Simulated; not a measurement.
# Rb3Au3Sb2, PBE: a self-consistent calculation at fixed positions

Program: an electronic-structure code (development build), plane waves with its own PAW datasets. The cell is strained, with displaced atoms. It was generated, and needn't be a real material.

## Input

Lengths are in Å, energies in eV and positions fractional. Keys for the starting density, mixing and convergence are left out.

```yaml
crystal:
  lattice:
    - [3.281719, 5.714464, 0.068016]
    - [-3.250734, 5.696575, 0.012827]
    - [-3.199132, 1.945268, 7.300288]
  atoms:
    - { symbol: Rb, position: [0.519879, 0.968172, 0.55098] }
    - { symbol: Rb, position: [0.026836, 0.88986, 0.258324] }
    - { symbol: Rb, position: [0.8869, 0.112615, 0.74789] }
    - { symbol: Au, position: [0.528057, 0.50599, 0.979746] }
    - { symbol: Au, position: [0.037974, 0.432402, 0.045344] }
    - { symbol: Au, position: [0.530969, 0.976468, 0.018196] }
    - { symbol: Sb, position: [0.231583, 0.552154, 0.778776] }
    - { symbol: Sb, position: [0.813728, 0.441914, 0.262069] }
kpoints:
  mp_grid: { grid: [3, 4, 3], shift: [0.5, 0.0, 0.5] }
magnetization:
  spin_polarized: false
scf:
  occupations: { method: fermi_dirac }
  lower_state_search: "off"
hamiltonian:
  pseudopotentials: { kind: paw }
  xc: pbe
basis:
  ecutwfc: 420
```

## Result

- Free energy: -62220.3868 eV per cell, -7777.5484 eV per atom (its zero depends on the PAW datasets)
- Energy extrapolated to zero smearing: -62220.3861 eV per cell
- Valence electrons: 114
- k-points at the start of the run: 19
- Spin: not polarised

Electrons near each atom are the smooth valence density's integral over a sphere (radii in Å: Rb 1.40, Au 1.40, Sb 1.40). The spheres may overlap, only waves up to 11 Å⁻¹ are summed, and the values aren't ionic charges.

| Atom | Electrons |
|---|---|
| Rb 1 | 7.44 |
| Rb 2 | 7.49 |
| Rb 3 | 7.50 |
| Au 4 | 17.94 |
| Au 5 | 18.12 |
| Au 6 | 17.74 |
| Sb 7 | 13.39 |
| Sb 8 | 13.45 |

Long-wave Fourier components of the smooth valence density, as its integral over the cell times exp(-iG·r), in electrons:

| h k l | d, Å | Re | Im |
|---|---|---|---|
| 0 0 1 | 7.313 | 45.1 | -2.47 |
| 1 0 0 | 5.529 | -4.75 | 5.40 |
| 1 1 0 | 5.502 | -8.23 | -3.05 |
| 0 1 1 | 5.467 | -24.1 | -1.54 |
| 1 1 1 | 5.091 | -30.1 | 7.95 |
| 0 1 0 | 5.043 | -21.3 | -2.84 |
| 1 0 -1 | 5.001 | -27.1 | 9.86 |
| 1 0 1 | 3.990 | 5.03 | -11.4 |
| 1 1 -1 | 3.926 | 10.1 | -10.9 |
| 0 1 2 | 3.923 | 1.24 | -8.66 |
| 0 0 2 | 3.656 | 11.7 | -4.42 |
| 1 1 2 | 3.502 | -28.8 | 11.0 |
| 0 1 -1 | 3.480 | -15.1 | -4.61 |
| 1 0 -2 | 3.437 | -32.1 | 3.38 |

This state isn't known to be the ground state.
